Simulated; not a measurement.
# Th2Ir4, r2SCAN: a self-consistent calculation at fixed positions

Program: an electronic-structure code (development build), plane waves with its own PAW datasets. The cell is a known structure type with other elements put in, at an estimated volume. It was generated, and needn't be a real material.

## Input

Lengths are in Å, energies in eV and positions fractional. Keys for the starting density, mixing and convergence are left out.

```yaml
crystal:
  lattice:
    - [0.0, 3.971728, 3.971728]
    - [3.971728, 0.0, 3.971728]
    - [3.971728, 3.971728, 0.0]
  atoms:
    - { symbol: Th, position: [0.0, 0.0, 0.0] }
    - { symbol: Th, position: [0.25, 0.25, 0.25] }
    - { symbol: Ir, position: [0.625, 0.625, 0.625] }
    - { symbol: Ir, position: [0.125, 0.625, 0.625] }
    - { symbol: Ir, position: [0.625, 0.625, 0.125] }
    - { symbol: Ir, position: [0.625, 0.125, 0.625] }
kpoints:
  mp_grid: { grid: [4, 4, 4], shift: [0.0, 0.0, 0.0] }
magnetization:
  spin_polarized: false
scf:
  occupations: { method: fermi_dirac }
  lower_state_search: "off"
hamiltonian:
  pseudopotentials: { kind: paw }
  xc: r2scan
basis:
  ecutwfc: 500
```

## Result

- Free energy: -74288.5121 eV per cell, -12381.4187 eV per atom (its zero depends on the PAW datasets)
- Energy extrapolated to zero smearing: -74288.4037 eV per cell
- Valence electrons: 92
- k-points at the start of the run: 8
- Spin: not polarised

Electrons near each atom are the smooth valence density's integral over a sphere (radii in Å: Th 1.40, Ir 1.40). The spheres may overlap, only waves up to 11 Å⁻¹ are summed, and the values aren't ionic charges.

| Atom | Electrons |
|---|---|
| Th 1 | 8.52 |
| Th 2 | 8.52 |
| Ir 3 | 15.93 |
| Ir 4 | 15.93 |
| Ir 5 | 15.93 |
| Ir 6 | 15.93 |

Long-wave Fourier components of the smooth valence density, as its integral over the cell times exp(-iG·r), in electrons:

| h k l | d, Å | Re | Im |
|---|---|---|---|
| 0 0 1 | 4.586 | -11.9 | 11.9 |
| 0 1 0 | 4.586 | -11.9 | 11.9 |
| 1 0 0 | 4.586 | -11.9 | 11.9 |
| 1 1 1 | 4.586 | -11.9 | -11.9 |
| 0 1 -1 | 2.808 | 6.33 | 0.00 |
| 1 0 -1 | 2.808 | 6.33 | 0.00 |
| 1 1 2 | 2.808 | 6.33 | 0.00 |
| 1 2 1 | 2.808 | 6.33 | 0.00 |
| 1 -1 0 | 2.808 | 6.33 | 0.00 |
| 2 1 1 | 2.808 | 6.33 | 0.00 |
| 0 1 2 | 2.395 | 12.9 | 12.9 |
| 0 2 1 | 2.395 | 12.9 | 12.9 |
| 1 0 2 | 2.395 | 12.9 | 12.9 |
| 1 1 -1 | 2.395 | 12.9 | -12.9 |

This state isn't known to be the ground state.
